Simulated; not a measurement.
# Hg4Tl4Br4, r2SCAN: a self-consistent calculation at fixed positions

Program: an electronic-structure code (development build), plane waves with its own PAW datasets. The cell is a known structure type with other elements put in, at an estimated volume. It was generated, and needn't be a real material.

## Input

Lengths are in Å, energies in eV and positions fractional. Keys for the starting density, mixing and convergence are left out.

```yaml
crystal:
  lattice:
    - [8.945629, 0.0, 0.0]
    - [0.0, 7.913951, 0.0]
    - [0.0, 0.0, 4.961639]
  atoms:
    - { symbol: Hg, position: [0.8389, 0.4236, 0.25] }
    - { symbol: Hg, position: [0.1611, 0.5764, 0.75] }
    - { symbol: Hg, position: [0.3389, 0.0764, 0.25] }
    - { symbol: Hg, position: [0.6611, 0.9236, 0.75] }
    - { symbol: Tl, position: [0.5106, 0.6742, 0.25] }
    - { symbol: Tl, position: [0.4894, 0.3258, 0.75] }
    - { symbol: Tl, position: [0.0106, 0.8258, 0.25] }
    - { symbol: Tl, position: [0.9894, 0.1742, 0.75] }
    - { symbol: Br, position: [0.1867, 0.3925, 0.25] }
    - { symbol: Br, position: [0.8133, 0.6075, 0.75] }
    - { symbol: Br, position: [0.6867, 0.1075, 0.25] }
    - { symbol: Br, position: [0.3133, 0.8925, 0.75] }
kpoints:
  mp_grid: { grid: [2, 3, 4], shift: [0.5, 0.5, 0.0] }
magnetization:
  spin_polarized: false
scf:
  occupations: { method: fermi_dirac, width: 0.0108 }
  lower_state_search: "off"
hamiltonian:
  pseudopotentials: { kind: paw }
  xc: r2scan
basis:
  ecutwfc: 500
```

## Result

- Free energy: -112319.1456 eV per cell, -9359.9288 eV per atom (its zero depends on the PAW datasets)
- Energy extrapolated to zero smearing: -112319.1456 eV per cell
- Valence electrons: 160
- k-points at the start of the run: 6
- Spin: not polarised

Electrons near each atom are the smooth valence density's integral over a sphere (radii in Å: Hg 1.40, Tl 1.40, Br 1.40). The spheres may overlap, only waves up to 11 Å⁻¹ are summed, and the values aren't ionic charges.

| Atom | Electrons |
|---|---|
| Hg 1 | 18.61 |
| Hg 2 | 18.61 |
| Hg 3 | 18.61 |
| Hg 4 | 18.61 |
| Tl 5 | 11.13 |
| Tl 6 | 11.13 |
| Tl 7 | 11.13 |
| Tl 8 | 11.13 |
| Br 9 | 6.11 |
| Br 10 | 6.11 |
| Br 11 | 6.11 |
| Br 12 | 6.11 |

Long-wave Fourier components of the smooth valence density, as its integral over the cell times exp(-iG·r), in electrons:

| h k l | d, Å | Re | Im |
|---|---|---|---|
| 1 1 0 | 5.927 | -20.3 | 0.00 |
| 1 -1 0 | 5.927 | -20.3 | 0.00 |
| 2 0 0 | 4.473 | -4.03 | 0.00 |
| 0 1 1 | 4.204 | -7.76 | 0.00 |
| 0 1 -1 | 4.204 | 7.76 | 0.00 |
| 0 2 0 | 3.957 | 18.1 | 0.00 |
| 2 1 0 | 3.894 | 21.5 | 0.00 |
| 2 -1 0 | 3.894 | -21.5 | 0.00 |
| 1 1 1 | 3.805 | -33.8 | 0.00 |
| 1 1 -1 | 3.805 | 33.8 | 0.00 |
| 1 -1 1 | 3.805 | -33.8 | 0.00 |
| 1 -1 -1 | 3.805 | 33.8 | 0.00 |
| 1 2 0 | 3.619 | -24.3 | 0.00 |
| 1 -2 0 | 3.619 | 24.3 | 0.00 |

This state isn't known to be the ground state.
